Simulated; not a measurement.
# Hg2P2O8Li2, r2SCAN: a self-consistent calculation at fixed positions

Program: an electronic-structure code (development build), plane waves with its own PAW datasets. The cell is strained, with displaced atoms. It was generated, and needn't be a real material.

## Input

Lengths are in Å, energies in eV and positions fractional. Keys for the starting density, mixing and convergence are left out.

```yaml
crystal:
  lattice:
    - [4.529676, 0.082511, 0.139192]
    - [0.082511, 4.878199, -0.058923]
    - [0.243908, -0.103252, 7.986113]
  atoms:
    - { symbol: Hg, position: [0.515445, 0.004126, 0.156507] }
    - { symbol: Hg, position: [0.970256, 0.502412, 0.849594] }
    - { symbol: P, position: [0.004078, 0.488838, 0.252045] }
    - { symbol: P, position: [0.486529, 0.020362, 0.737899] }
    - { symbol: O, position: [0.187168, 0.307665, 0.129163] }
    - { symbol: O, position: [0.324611, 0.823229, 0.866185] }
    - { symbol: O, position: [0.820946, 0.666584, 0.123272] }
    - { symbol: O, position: [0.676591, 0.157511, 0.867386] }
    - { symbol: O, position: [0.195242, 0.699867, 0.355001] }
    - { symbol: O, position: [0.705989, 0.771492, 0.629785] }
    - { symbol: O, position: [0.786337, 0.319415, 0.368747] }
    - { symbol: O, position: [0.284222, 0.201553, 0.628664] }
    - { symbol: Li, position: [0.510026, 0.489612, 0.509752] }
    - { symbol: Li, position: [0.000949, 0.986584, 0.508919] }
kpoints:
  mp_grid: { grid: [4, 4, 3], shift: [0.0, 0.0, 0.5] }
magnetization:
  spin_polarized: false
scf:
  occupations: { method: fermi_dirac }
  lower_state_search: "off"
hamiltonian:
  pseudopotentials: { kind: paw }
  xc: r2scan
basis:
  ecutwfc: 500
```

## Result

- Free energy: -34137.5440 eV per cell, -2438.3960 eV per atom (its zero depends on the PAW datasets)
- Energy extrapolated to zero smearing: -34137.5440 eV per cell
- Valence electrons: 104
- k-points at the start of the run: 26
- Spin: not polarised

Electrons near each atom are the smooth valence density's integral over a sphere (radii in Å: Hg 1.40, P 1.39, O 0.95, Li 1.40). The spheres may overlap, only waves up to 11 Å⁻¹ are summed, and the values aren't ionic charges.

| Atom | Electrons |
|---|---|
| Hg 1 | 18.47 |
| Hg 2 | 18.37 |
| P 3 | 9.06 |
| P 4 | 8.58 |
| O 5 | 5.96 |
| O 6 | 5.82 |
| O 7 | 5.85 |
| O 8 | 5.88 |
| O 9 | 5.82 |
| O 10 | 5.75 |
| O 11 | 5.86 |
| O 12 | 5.86 |
| Li 13 | 3.74 |
| Li 14 | 3.36 |

Long-wave Fourier components of the smooth valence density, as its integral over the cell times exp(-iG·r), in electrons:

| h k l | d, Å | Re | Im |
|---|---|---|---|
| 0 0 1 | 7.973 | 15.7 | -0.18 |
| 0 1 0 | 4.875 | -0.93 | -0.18 |
| 1 0 0 | 4.521 | -0.21 | 4.31 |
| 0 1 -1 | 4.209 | 1.47 | 8.40 |
| 0 1 1 | 4.110 | -0.11 | -8.40 |
| 1 0 1 | 4.042 | -1.00 | 11.0 |
| 0 0 2 | 3.986 | -14.5 | -0.50 |
| 1 0 -1 | 3.832 | 1.42 | -6.97 |
| 1 1 0 | 3.377 | -32.8 | -1.89 |
| 1 -1 0 | 3.256 | -30.0 | -3.96 |
| 1 1 1 | 3.141 | -16.3 | -1.28 |
| 0 1 -2 | 3.127 | 0.08 | 21.0 |
| 1 0 2 | 3.086 | -0.61 | 21.0 |
| 1 -1 1 | 3.083 | -17.7 | 3.08 |

This state isn't known to be the ground state.
